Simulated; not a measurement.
# N2Ti2I2Cl, PBE: a self-consistent calculation at fixed positions

Program: an electronic-structure code (development build), plane waves with its own PAW datasets. The cell is a crystal's, with a point defect. It was generated, and needn't be a real material.

## Input

Lengths are in Å, energies in eV and positions fractional. Keys for the starting density, mixing and convergence are left out.

```yaml
crystal:
  lattice:
    - [4.301887, -0.024506, 0.062634]
    - [-0.021857, 3.820301, 0.017326]
    - [0.14232, 0.04414, 9.823034]
  atoms:
    - { symbol: "N", position: [0.995633, 0.997719, 0.958235] }
    - { symbol: "N", position: [0.484761, 0.538678, 0.026303] }
    - { symbol: Ti, position: [0.98487, 0.524332, 0.081578] }
    - { symbol: Ti, position: [0.474527, 0.973447, 0.915062] }
    - { symbol: I, position: [0.970823, 0.026946, 0.312749] }
    - { symbol: I, position: [0.50614, 0.50964, 0.662186] }
    - { symbol: Cl, position: [0.860926, 0.009791, 0.70721] }
kpoints:
  mp_grid: { grid: [4, 5, 2], shift: [0.0, 0.0, 0.0] }
magnetization:
  spin_polarized: false
scf:
  occupations: { method: fermi_dirac }
  lower_state_search: "off"
hamiltonian:
  pseudopotentials: { kind: paw }
  xc: pbe
basis:
  ecutwfc: 420
```

## Result

- Free energy: -21875.1247 eV per cell, -3125.0178 eV per atom (its zero depends on the PAW datasets)
- Energy extrapolated to zero smearing: -21875.0853 eV per cell
- Valence electrons: 75
- k-points at the start of the run: 22
- Spin: not polarised

Electrons near each atom are the smooth valence density's integral over a sphere (radii in Å: N 1.02, Ti 1.40, I 1.40, Cl 1.28). The spheres may overlap, only waves up to 11 Å⁻¹ are summed, and the values aren't ionic charges.

| Atom | Electrons |
|---|---|
| N 1 | 4.71 |
| N 2 | 4.74 |
| Ti 3 | 10.67 |
| Ti 4 | 10.92 |
| I 5 | 15.08 |
| I 6 | 15.13 |
| Cl 7 | 6.32 |

Long-wave Fourier components of the smooth valence density, as its integral over the cell times exp(-iG·r), in electrons:

| h k l | d, Å | Re | Im |
|---|---|---|---|
| 0 0 1 | 9.820 | 12.7 | 5.76 |
| 0 0 2 | 4.910 | -2.93 | -4.18 |
| 1 0 0 | 4.300 | 3.10 | 5.69 |
| 1 0 1 | 3.982 | 0.32 | -28.3 |
| 1 0 -1 | 3.898 | 1.77 | 22.5 |
| 0 1 0 | 3.820 | 4.60 | 2.17 |
| 0 1 1 | 3.571 | -1.63 | -2.97 |
| 0 1 -1 | 3.549 | 2.55 | 10.3 |
| 1 0 2 | 3.283 | -2.76 | 1.21 |
| 0 0 3 | 3.273 | 29.6 | 3.22 |
| 1 0 -2 | 3.189 | -6.58 | -10.1 |
| 0 1 2 | 3.029 | -4.18 | 32.7 |
| 0 1 -2 | 3.002 | -7.67 | -26.1 |
| 1 -1 0 | 2.873 | 13.6 | 5.74 |

This state isn't known to be the ground state.
